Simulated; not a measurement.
# Mo2C3Er2, r2SCAN +U: a self-consistent calculation at fixed positions

Program: an electronic-structure code (development build), plane waves with its own PAW datasets. The cell is a slab in vacuum. It was generated, and needn't be a real material.

## Input

Lengths are in Å, energies in eV and positions fractional. Keys for the starting density, mixing and convergence are left out.

```yaml
crystal:
  lattice:
    - [5.691549, 0.0, 0.0]
    - [2.124483, -5.68149, 0.0]
    - [0.0, 0.0, 15.642347]
  atoms:
    - { symbol: Mo, position: [0.73376, 0.154655, 0.167785], spin: 2.0 }
    - { symbol: Mo, position: [0.352201, 0.62699, 0.104701], spin: 2.0 }
    - { symbol: C, position: [0.049157, 0.89047, 0.138497] }
    - { symbol: Er, position: [0.839357, 0.741544, 0.009224], spin: 3.0 }
    - { symbol: Er, position: [0.194601, 0.162003, 0.060688], spin: 3.0 }
    - { symbol: C, position: [0.761423, 0.43746, 0.090629] }
    - { symbol: C, position: [0.321263, 0.33981, 0.187848] }
kpoints:
  mp_grid: { grid: [4, 3, 1], shift: [0.0, 0.5, 0.0] }
magnetization:
  spin_polarized: true
scf:
  occupations: { method: fermi_dirac, width: 0.0644 }
hamiltonian:
  pseudopotentials: { kind: paw }
  xc: r2scan
  hubbard:
    projectors: all-electron-ortho-atomic
    sites: [{ species: Er, l: f, u_eff: 6.98 }]
basis:
  ecutwfc: 500
```

## Result

- Free energy: -34880.0102 eV per cell, -4982.8586 eV per atom (its zero depends on the PAW datasets)
- Energy extrapolated to zero smearing: -34879.9829 eV per cell
- Valence electrons: 84
- k-points at the start of the run: 7
- Spin: collinear
- Total spin moment of the cell: about 5.3 μB

Electrons near each atom are the smooth valence density's integral over a sphere (radii in Å: Mo 1.40, C 1.06, Er 1.40). The spheres may overlap, only waves up to 11 Å⁻¹ are summed, and the values aren't ionic charges. The spin moments are the program's own, from other spheres that don't overlap.

| Atom | Electrons | Spin moment, μB |
|---|---|---|
| Mo 1 | 12.61 | -0.60 |
| Mo 2 | 12.65 | -0.56 |
| C 3 | 3.88 | 0.13 |
| Er 4 | 19.73 | 3.09 |
| Er 5 | 19.81 | 3.05 |
| C 6 | 3.62 | 0.13 |
| C 7 | 3.40 | 0.44 |

Long-wave Fourier components of the smooth valence density, as its integral over the cell times exp(-iG·r), in electrons:

| h k l | d, Å | Re | Im |
|---|---|---|---|
| 0 0 1 | 15.642 | 66.3 | -38.4 |
| 0 0 2 | 7.821 | 29.8 | -49.4 |
| 0 1 0 | 5.681 | 4.69 | -0.49 |
| 0 1 1 | 5.340 | -6.41 | 2.04 |
| 0 1 -1 | 5.340 | 12.8 | 7.68 |
| 1 0 0 | 5.331 | 10.3 | -0.65 |
| 0 0 3 | 5.214 | 3.81 | -34.4 |
| 1 0 1 | 5.046 | 8.17 | -0.46 |
| 1 0 -1 | 5.046 | 14.6 | -1.92 |
| 1 1 0 | 4.820 | -5.46 | 3.80 |
| 1 1 1 | 4.606 | -7.20 | -10.1 |
| 1 1 -1 | 4.606 | -14.9 | 8.85 |
| 0 1 2 | 4.597 | -9.10 | 11.2 |
| 0 1 -2 | 4.597 | 9.97 | 17.1 |

This state isn't known to be the ground state. An open f shell has many self-consistent states, and a run often ends in a higher one.
